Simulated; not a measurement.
# Ag2Ga2S4, PBE: a self-consistent calculation at fixed positions

Program: an electronic-structure code (development build), plane waves with its own PAW datasets. The cell is a known structure type with other elements put in, then strained and with its atoms displaced. It was generated, and needn't be a real material.

## Input

Lengths are in Å, energies in eV and positions fractional. Keys for the starting density, mixing and convergence are left out.

```yaml
crystal:
  lattice:
    - [0.040774, 5.519315, 0.047745]
    - [5.653403, 0.040774, 0.010537]
    - [2.83752, 2.736687, -5.043258]
  atoms:
    - { symbol: Ag, position: [0.937972, 0.965715, 0.06024] }
    - { symbol: Ag, position: [0.749636, 0.266612, 0.50171] }
    - { symbol: Ga, position: [0.473334, 0.459293, 0.019746] }
    - { symbol: Ga, position: [0.260637, 0.720562, 0.527895] }
    - { symbol: S, position: [0.377165, 0.406181, 0.776803] }
    - { symbol: S, position: [0.608611, 0.138078, 0.248744] }
    - { symbol: S, position: [0.886343, 0.853566, 0.706004] }
    - { symbol: S, position: [0.160228, 0.648072, 0.249778] }
kpoints:
  mp_grid: { grid: [4, 4, 4], shift: [0.0, 0.5, 0.5] }
magnetization:
  spin_polarized: false
scf:
  occupations: { method: fermi_dirac, width: 0.0124 }
  lower_state_search: "off"
hamiltonian:
  pseudopotentials: { kind: paw }
  xc: pbe
basis:
  ecutwfc: 420
```

## Result

- Free energy: -26357.4414 eV per cell, -3294.6802 eV per atom (its zero depends on the PAW datasets)
- Energy extrapolated to zero smearing: -26357.4414 eV per cell
- Valence electrons: 88
- k-points at the start of the run: 32
- Spin: not polarised

Electrons near each atom are the smooth valence density's integral over a sphere (radii in Å: Ag 1.40, Ga 1.40, S 1.32). The spheres may overlap, only waves up to 11 Å⁻¹ are summed, and the values aren't ionic charges.

| Atom | Electrons |
|---|---|
| Ag 1 | 18.27 |
| Ag 2 | 18.22 |
| Ga 3 | 12.70 |
| Ga 4 | 12.51 |
| S 5 | 5.80 |
| S 6 | 5.71 |
| S 7 | 5.45 |
| S 8 | 5.52 |

Long-wave Fourier components of the smooth valence density, as the integral over the cell of the density times exp(-iG·r), in electrons:

| h k l | d, Å | Re | Im |
|---|---|---|---|
| 0 0 1 | 5.072 | -1.51 | -5.47 |
| 0 1 0 | 4.945 | 0.64 | -3.27 |
| 0 1 1 | 4.930 | 4.77 | -1.71 |
| 1 0 0 | 4.883 | 2.43 | 8.30 |
| 1 0 1 | 4.813 | 5.35 | -5.79 |
| 1 1 1 | 3.978 | -0.52 | 7.50 |
| 1 -1 0 | 3.920 | 0.11 | 2.10 |
| 1 1 0 | 3.153 | 42.8 | 22.2 |
| 1 -1 -1 | 3.116 | 42.2 | -2.72 |
| 1 1 2 | 3.108 | 42.8 | -14.2 |
| 1 -1 1 | 3.087 | 42.2 | 4.01 |
| 0 1 -1 | 2.906 | 6.02 | 7.62 |
| 1 0 -1 | 2.905 | -0.90 | 1.10 |
| 0 1 2 | 2.897 | 3.69 | -12.0 |

This state isn't known to be the ground state.
